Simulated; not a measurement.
# Li2Mn2V2O8, PBE +U: a self-consistent calculation at fixed positions

Program: an electronic-structure code (development build), plane waves with its own PAW datasets. The cell is a known structure type with other elements put in, at an estimated volume. It was generated, and needn't be a real material.

## Input

Lengths are in Å, energies in eV and positions fractional. Keys for the starting density, mixing and convergence are left out.

```yaml
crystal:
  lattice:
    - [0.0, 5.76453742, 0.0]
    - [5.6186624, 0.0, 0.0]
    - [2.8093312, 2.88226871, -4.34548238]
  atoms:
    - { symbol: Li, position: [0.0, 0.0, 0.5] }
    - { symbol: Li, position: [0.0, 0.5, 0.5] }
    - { symbol: Mn, position: [0.0, 0.0, 0.0] }
    - { symbol: Mn, position: [0.5, 0.0, 0.0] }
    - { symbol: V, position: [0.636, 0.386, 0.228] }
    - { symbol: V, position: [0.364, 0.614, 0.772] }
    - { symbol: O, position: [0.2912, 0.2748, 0.4504] }
    - { symbol: O, position: [0.7584, 0.2748, 0.4504] }
    - { symbol: O, position: [0.7088, 0.7252, 0.5496] }
    - { symbol: O, position: [0.2416, 0.7252, 0.5496] }
    - { symbol: O, position: [0.2493, 0.2345, 0.0014] }
    - { symbol: O, position: [0.2493, 0.7641, 0.0014] }
    - { symbol: O, position: [0.7507, 0.2359, 0.9986] }
    - { symbol: O, position: [0.7507, 0.7655, 0.9986] }
kpoints:
  mp_grid: { grid: [4, 4, 4], shift: [0.0, 0.0, 0.0] }
magnetization:
  spin_polarized: true
scf:
  occupations: { method: tetrahedron }
hamiltonian:
  pseudopotentials: { kind: paw }
  xc: pbe
  hubbard:
    projectors: atomic
    sites:
      - { species: Mn, l: d, u_eff: 2.05 }
      - { species: V, l: d, u_eff: 1.09 }
basis:
  ecutwfc: 420
```

## Result

- Free energy: -18575.8624 eV per cell, -1326.8473 eV per atom (its zero depends on the PAW datasets)
- Valence electrons: 110
- k-points at the start of the run: 36 (the crystal's symmetry wasn't imposed)
- Spin: collinear
- Total spin moment of the cell: about 0.0 μB

Electrons near each atom are the smooth valence density's integral over a sphere (radii in Å: Li 1.40, Mn 1.40, V 1.40, O 0.95). The spheres may overlap, only waves up to 11 Å⁻¹ are summed, and the values aren't ionic charges. The spin moments are the program's own, from other spheres that don't overlap.

| Atom | Electrons | Spin moment, μB |
|---|---|---|
| Li 1 | 3.29 | 0.00 |
| Li 2 | 3.29 | 0.00 |
| Mn 3 | 14.86 | 3.75 |
| Mn 4 | 14.86 | -3.75 |
| V 5 | 14.76 | 0.00 |
| V 6 | 14.76 | 0.00 |
| O 7 | 5.76 | -0.01 |
| O 8 | 5.76 | 0.01 |
| O 9 | 5.76 | -0.01 |
| O 10 | 5.76 | 0.01 |
| O 11 | 5.82 | 0.00 |
| O 12 | 5.82 | 0.00 |
| O 13 | 5.82 | 0.00 |
| O 14 | 5.82 | 0.00 |

Long-wave Fourier components of the smooth valence density, as its integral over the cell times exp(-iG·r), in electrons:

| h k l | d, Å | Re | Im |
|---|---|---|---|
| 1 0 0 | 4.804 | -11.2 | 0.00 |
| 1 0 1 | 4.804 | 11.2 | 0.00 |
| 0 1 0 | 4.718 | 7.99 | 0.00 |
| 0 1 1 | 4.718 | 7.99 | 0.00 |
| 0 0 1 | 4.346 | 23.6 | 0.00 |
| 1 1 0 | 2.952 | 16.5 | 0.00 |
| 1 1 2 | 2.952 | -16.5 | 0.00 |
| 1 -1 1 | 2.952 | -16.5 | 0.00 |
| 1 -1 -1 | 2.952 | 16.5 | 0.00 |
| 2 0 1 | 2.882 | 0.20 | 0.00 |
| 0 2 1 | 2.809 | 32.0 | 0.00 |
| 1 0 2 | 2.588 | 14.0 | 0.00 |
| 1 0 -1 | 2.588 | -14.0 | 0.00 |
| 0 1 2 | 2.575 | 35.6 | 0.00 |

This state isn't known to be the ground state.
